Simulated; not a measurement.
# BrSe2Na, a composed functional: a self-consistent calculation at fixed positions

Program: an electronic-structure code (development build), plane waves with its own PAW datasets. The cell is a known structure type with other elements put in, at an estimated volume. It was generated, and needn't be a real material.

## Input

Lengths are in Å, energies in eV and positions fractional. Keys for the starting density, mixing and convergence are left out.

```yaml
crystal:
  lattice:
    - [2.09979, 3.636941, 0.0]
    - [-2.09979, 3.636941, 0.0]
    - [0.0, -2.424624, 7.022347]
  atoms:
    - { symbol: Br, position: [0.0, 0.0, 0.0] }
    - { symbol: Se, position: [0.25749, 0.25749, 0.77247] }
    - { symbol: Se, position: [0.74251, 0.74251, 0.22753] }
    - { symbol: Na, position: [0.5, 0.5, 0.5] }
kpoints:
  mp_grid: { grid: [5, 5, 3], shift: [0.5, 0.5, 0.5] }
magnetization:
  spin_polarized: false
scf:
  occupations: { method: gaussian, width: 0.2838 }
  lower_state_search: "off"
hamiltonian:
  pseudopotentials: { kind: paw }
  xc: { exchange: pbe, correlation: pbe }
basis:
  ecutwfc: 420
```

## Result

- Free energy: -15207.0639 eV per cell, -3801.7660 eV per atom (its zero depends on the PAW datasets)
- Energy extrapolated to zero smearing: -15206.9499 eV per cell
- Valence electrons: 48
- k-points at the start of the run: 24
- Spin: not polarised

Electrons near each atom are the smooth valence density's integral over a sphere (radii in Å: Br 1.40, Se 1.40, Na 1.40). The spheres may overlap, only waves up to 11 Å⁻¹ are summed, and the values aren't ionic charges.

| Atom | Electrons |
|---|---|
| Br 1 | 5.80 |
| Se 2 | 14.74 |
| Se 3 | 14.74 |
| Na 4 | 8.25 |

Long-wave Fourier components of the smooth valence density, as its integral over the cell times exp(-iG·r), in electrons:

| h k l | d, Å | Re | Im |
|---|---|---|---|
| 0 0 1 | 7.022 | 1.75 | 0.00 |
| 0 1 0 | 3.584 | -4.58 | 0.00 |
| 1 0 0 | 3.584 | -4.58 | 0.00 |
| 1 1 -1 | 3.584 | -4.58 | 0.00 |
| 0 0 2 | 3.511 | -12.3 | 0.00 |
| 1 1 0 | 3.438 | -13.0 | 0.00 |
| 0 1 -1 | 3.438 | -13.0 | 0.00 |
| 1 0 -1 | 3.438 | -13.0 | 0.00 |
| 0 1 1 | 2.993 | 30.6 | 0.00 |
| 1 0 1 | 2.993 | 30.6 | 0.00 |
| 1 1 -2 | 2.993 | 30.6 | 0.00 |
| 0 1 -2 | 2.753 | -8.85 | 0.00 |
| 1 0 -2 | 2.753 | -8.85 | 0.00 |
| 1 1 1 | 2.753 | -8.83 | 0.00 |

This state isn't known to be the ground state.
